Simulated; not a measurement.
# O3LaMn, PBE with spin-orbit coupling: a self-consistent calculation at fixed positions

Program: an electronic-structure code (development build), plane waves with its own PAW datasets. The cell is a known structure type with other elements put in, at an estimated volume. It was generated, and needn't be a real material.

## Input

Lengths are in Å, energies in eV and positions fractional. Keys for the starting density, mixing and convergence are left out.

```yaml
crystal:
  lattice:
    - [3.885777, 0.0, 0.0]
    - [0.0, 3.885777, 0.0]
    - [0.0, 0.0, 3.885777]
  atoms:
    - { symbol: O, position: [0.5, 0.5, 0.0] }
    - { symbol: O, position: [0.0, 0.5, 0.5] }
    - { symbol: O, position: [0.5, 0.0, 0.5] }
    - { symbol: La, position: [0.0, 0.0, 0.0] }
    - { symbol: Mn, position: [0.5, 0.5, 0.5], spin: 4.5, spin_axis: [1.0, 0.0, 0.0] }
kpoints:
  mp_grid: { grid: [5, 5, 5], shift: [0.0, 0.0, 0.0] }
magnetization:
  noncollinear: true
  spin_orbit: true
scf:
  occupations: { method: fermi_dirac, width: 0.0185 }
hamiltonian:
  pseudopotentials: { kind: paw_fr }
  xc: pbe
basis:
  ecutwfc: 420
```

## Result

- Free energy: -11862.1129 eV per cell, -2372.4226 eV per atom (its zero depends on the PAW datasets)
- Energy extrapolated to zero smearing: -11862.1111 eV per cell
- Valence electrons: 44
- k-points at the start of the run: 18
- Spin: spinor wavefunctions
- Total spin moment of the cell: about (3.1, 0.0, 0.0) μB

Electrons near each atom are the smooth valence density's integral over a sphere (radii in Å: O 0.95, La 1.40, Mn 1.40). The spheres may overlap, only waves up to 11 Å⁻¹ are summed, and the values aren't ionic charges. The spin moments are the program's own, under a smooth weight round each atom that overlaps its neighbours', so an atom can show some of a neighbour's spin and they needn't add up to the total.

| Atom | Electrons | Spin moment (x, y, z), μB |
|---|---|---|
| O 1 | 5.71 | 0.31, 0.00, 0.00 |
| O 2 | 5.71 | 0.31, 0.00, 0.00 |
| O 3 | 5.71 | 0.31, 0.00, 0.00 |
| La 4 | 8.11 | 0.00, 0.00, 0.00 |
| Mn 5 | 15.61 | 2.69, 0.00, 0.00 |

Long-wave Fourier components of the smooth valence density, as its integral over the cell times exp(-iG·r), in electrons:

| h k l | d, Å | Re | Im |
|---|---|---|---|
| 0 0 1 | 3.886 | -11.1 | 0.00 |
| 0 1 0 | 3.886 | -11.1 | 0.00 |
| 1 0 0 | 3.886 | -11.1 | 0.00 |
| 0 1 1 | 2.748 | 8.91 | 0.00 |
| 0 1 -1 | 2.748 | 8.91 | 0.00 |
| 1 0 1 | 2.748 | 8.91 | 0.00 |
| 1 0 -1 | 2.748 | 8.91 | 0.00 |
| 1 1 0 | 2.748 | 8.91 | 0.00 |
| 1 -1 0 | 2.748 | 8.91 | 0.00 |
| 1 1 1 | 2.244 | 4.28 | 0.00 |
| 1 1 -1 | 2.244 | 4.28 | 0.00 |
| 1 -1 1 | 2.244 | 4.28 | 0.00 |
| 1 -1 -1 | 2.244 | 4.28 | 0.00 |
| 0 0 2 | 1.943 | 17.2 | 0.00 |

A later search on this cell and these settings reached a state 2.2 meV per atom lower, so the state above isn't the ground state.
